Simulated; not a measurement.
# F4Ni2, a composed functional: a self-consistent calculation at fixed positions

Program: an electronic-structure code (development build), plane waves with its own PAW datasets. The cell is strained, with displaced atoms. It was generated, and needn't be a real material.

## Input

Lengths are in Å, energies in eV and positions fractional. Keys for the starting density, mixing and convergence are left out.

```yaml
crystal:
  lattice:
    - [4.600197, -0.088177, 0.028692]
    - [-0.088177, 4.585923, 0.035532]
    - [0.019028, 0.023564, 2.985369]
  atoms:
    - { symbol: F, position: [0.304883, 0.300486, 0.003837] }
    - { symbol: F, position: [0.181001, 0.800769, 0.49453] }
    - { symbol: F, position: [0.702163, 0.693804, 0.990211] }
    - { symbol: F, position: [0.799998, 0.196977, 0.501028] }
    - { symbol: Ni, position: [0.00874, 0.988779, 0.002026], spin: 2.0 }
    - { symbol: Ni, position: [0.498622, 0.496706, 0.512681], spin: -2.0 }
kpoints:
  mp_grid: { grid: [4, 4, 6], shift: [0, 0, 0] }
magnetization:
  spin_polarized: true
scf:
  occupations: { method: fermi_dirac }
hamiltonian:
  pseudopotentials: { kind: paw }
  xc:
    exchange: pbe
    correlation: pbe
    exx: { coeff: 0.337, omega: 0.228 }
basis:
  ecutwfc: 420
```

## Result

- Free energy: -14910.8988 eV per cell, -2485.1498 eV per atom (its zero depends on the PAW datasets)
- Energy extrapolated to zero smearing: -14910.8988 eV per cell
- Valence electrons: 64
- k-points at the start of the run: 52
- Spin: collinear
- Total spin moment of the cell: about 0.0 μB

Electrons near each atom are the smooth valence density's integral over a sphere (radii in Å: F 0.96, Ni 1.38). The spheres may overlap, only waves up to 11 Å⁻¹ are summed, and the values aren't ionic charges. The spin moments are the program's own, from other spheres that don't overlap.

| Atom | Electrons | Spin moment, μB |
|---|---|---|
| F 1 | 6.83 | -0.03 |
| F 2 | 6.83 | 0.04 |
| F 3 | 6.83 | -0.03 |
| F 4 | 6.80 | 0.02 |
| Ni 5 | 17.95 | 1.75 |
| Ni 6 | 17.78 | -1.75 |

Long-wave Fourier components of the smooth valence density, as its integral over the cell times exp(-iG·r), in electrons:

| h k l | d, Å | Re | Im |
|---|---|---|---|
| 1 0 0 | 4.597 | 0.60 | -0.59 |
| 0 1 0 | 4.583 | -0.13 | 0.70 |
| 1 -1 0 | 3.310 | 30.5 | -2.84 |
| 1 1 0 | 3.185 | 29.8 | 1.41 |
| 0 0 1 | 2.985 | 0.03 | 0.95 |
| 0 1 1 | 2.520 | 17.9 | -0.21 |
| 1 0 1 | 2.519 | 17.2 | -1.98 |
| 1 0 -1 | 2.489 | 18.3 | 0.52 |
| 0 1 -1 | 2.483 | 18.1 | 2.26 |
| 2 0 0 | 2.299 | 9.21 | -1.56 |
| 0 2 0 | 2.292 | 8.68 | 1.77 |
| 1 -1 -1 | 2.219 | 15.8 | -2.31 |
| 1 -1 1 | 2.214 | 15.5 | -0.26 |
| 1 1 1 | 2.200 | -15.6 | -0.21 |

This state isn't known to be the ground state.
